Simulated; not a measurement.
# Pd4Ta2, PBE: a self-consistent calculation at fixed positions

Program: an electronic-structure code (development build), plane waves with its own PAW datasets. The cell is strained, with displaced atoms. It was generated, and needn't be a real material.

## Input

Lengths are in Å, energies in eV and positions fractional. Keys for the starting density, mixing and convergence are left out.

```yaml
crystal:
  lattice:
    - [2.946521, 0.11577, 3.904697]
    - [2.905008, -0.063414, -3.872976]
    - [1.490456, 4.254346, -1.83724]
  atoms:
    - { symbol: Pd, position: [0.505913, 0.172018, 0.6753] }
    - { symbol: Pd, position: [0.992668, 0.655125, 0.689006] }
    - { symbol: Pd, position: [0.999238, 0.339338, 0.327403] }
    - { symbol: Pd, position: [0.491311, 0.838729, 0.321611] }
    - { symbol: Ta, position: [0.996967, 0.981852, 0.983332] }
    - { symbol: Ta, position: [0.503473, 0.491189, 0.006071] }
kpoints:
  mp_grid: { grid: [4, 5, 4], shift: [0.5, 0.5, 0.0] }
magnetization:
  spin_polarized: false
scf:
  occupations: { method: fermi_dirac }
  lower_state_search: "off"
hamiltonian:
  pseudopotentials: { kind: paw }
  xc: pbe
basis:
  ecutwfc: 420
```

## Result

- Free energy: -47758.4392 eV per cell, -7959.7399 eV per atom (its zero depends on the PAW datasets)
- Energy extrapolated to zero smearing: -47758.3777 eV per cell
- Valence electrons: 98
- k-points at the start of the run: 40
- Spin: not polarised

Electrons near each atom are the smooth valence density's integral over a sphere (radii in Å: Pd 1.40, Ta 1.40). The spheres may overlap, only waves up to 11 Å⁻¹ are summed, and the values aren't ionic charges.

| Atom | Electrons |
|---|---|
| Pd 1 | 17.46 |
| Pd 2 | 17.48 |
| Pd 3 | 17.45 |
| Pd 4 | 17.42 |
| Ta 5 | 11.15 |
| Ta 6 | 11.14 |

Long-wave Fourier components of the smooth valence density, as the integral over the cell of the density times exp(-iG·r), in electrons:

| h k l | d, Å | Re | Im |
|---|---|---|---|
| 1 0 0 | 4.697 | 0.01 | 0.90 |
| 0 0 1 | 4.282 | -6.85 | 1.10 |
| 0 1 0 | 4.111 | -1.37 | -0.22 |
| 0 1 1 | 4.064 | 0.51 | 1.89 |
| 1 -1 0 | 3.601 | -12.5 | -2.08 |
| 1 -1 -1 | 3.479 | -12.4 | -3.12 |
| 1 0 1 | 3.232 | -0.97 | 1.79 |
| 1 0 -1 | 3.101 | 1.96 | -1.44 |
| 1 1 1 | 2.783 | -12.5 | 1.67 |
| 1 1 0 | 2.754 | -10.6 | 0.69 |
| 0 1 -1 | 2.448 | -0.18 | 1.73 |
| 0 1 2 | 2.418 | -0.31 | 0.29 |
| 1 -2 -1 | 2.360 | -0.19 | -1.43 |
| 1 -1 1 | 2.353 | 45.6 | -0.32 |

This state isn't known to be the ground state.
